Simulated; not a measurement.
# LiZnP, a composed functional: a self-consistent calculation at fixed positions

Program: an electronic-structure code (development build), plane waves with its own PAW datasets. The cell is strained, with displaced atoms. It was generated, and needn't be a real material.

## Input

Lengths are in Å, energies in eV and positions fractional. Keys for the starting density, mixing and convergence are left out.

```yaml
crystal:
  lattice:
    - [0.11967, 2.893445, 2.993087]
    - [2.859067, 0.020478, 3.092279]
    - [2.807173, 2.940742, 0.072373]
  atoms:
    - { symbol: Li, position: [0.759352, 0.786136, 0.765783] }
    - { symbol: Zn, position: [0.251358, 0.289382, 0.233206] }
    - { symbol: P, position: [0.021463, 0.957982, 0.044013] }
kpoints:
  mp_grid: { grid: [4, 3, 3], shift: [0, 0, 0] }
magnetization:
  spin_polarized: false
scf:
  occupations: { method: fermi_dirac }
hamiltonian:
  pseudopotentials: { kind: paw }
  xc: { exchange: pbe, correlation: pbe, exx: { coeff: 0.204 } }
basis:
  ecutwfc: 420
```

## Result

The hybrid ran on the mesh above. Its free energy and density were then corrected to a 6×5×5 mesh, by adding the change that a PBE run showed between the two meshes.

- Free energy: -4281.5245 eV per cell, -1427.1748 eV per atom (its zero depends on the PAW datasets)
- Valence electrons: 20
- k-points at the start of the run: 19
- Spin: not polarised

Electrons near each atom are the smooth valence density's integral over a sphere (radii in Å: Li 1.40, Zn 1.40, P 1.39). The spheres may overlap, only waves up to 11 Å⁻¹ are summed, and the values aren't ionic charges.

| Atom | Electrons |
|---|---|
| Li 1 | 3.00 |
| Zn 2 | 11.31 |
| P 3 | 4.67 |

Long-wave Fourier components of the smooth valence density, as the integral over the cell of the density times exp(-iG·r), in electrons:

| h k l | d, Å | Re | Im |
|---|---|---|---|
| 1 1 1 | 3.421 | 2.96 | 6.72 |
| 0 1 0 | 3.385 | 0.54 | -6.11 |
| 0 0 1 | 3.307 | 3.25 | -7.47 |
| 1 0 0 | 3.234 | 2.14 | -7.12 |
| 1 1 0 | 3.002 | -8.10 | 2.93 |
| 1 0 1 | 2.906 | -8.49 | -1.22 |
| 0 1 1 | 2.769 | -8.17 | 1.71 |
| 0 1 -1 | 2.099 | 8.13 | -2.33 |
| 1 2 1 | 2.099 | 7.79 | -3.44 |
| 2 1 1 | 2.078 | 8.25 | -1.80 |
| 1 1 2 | 2.030 | 8.09 | -1.09 |
| 1 -1 0 | 1.981 | 7.85 | 1.68 |
| 1 0 -1 | 1.978 | 8.02 | -0.65 |
| 1 2 0 | 1.823 | 2.19 | 3.96 |

This state isn't known to be the ground state.
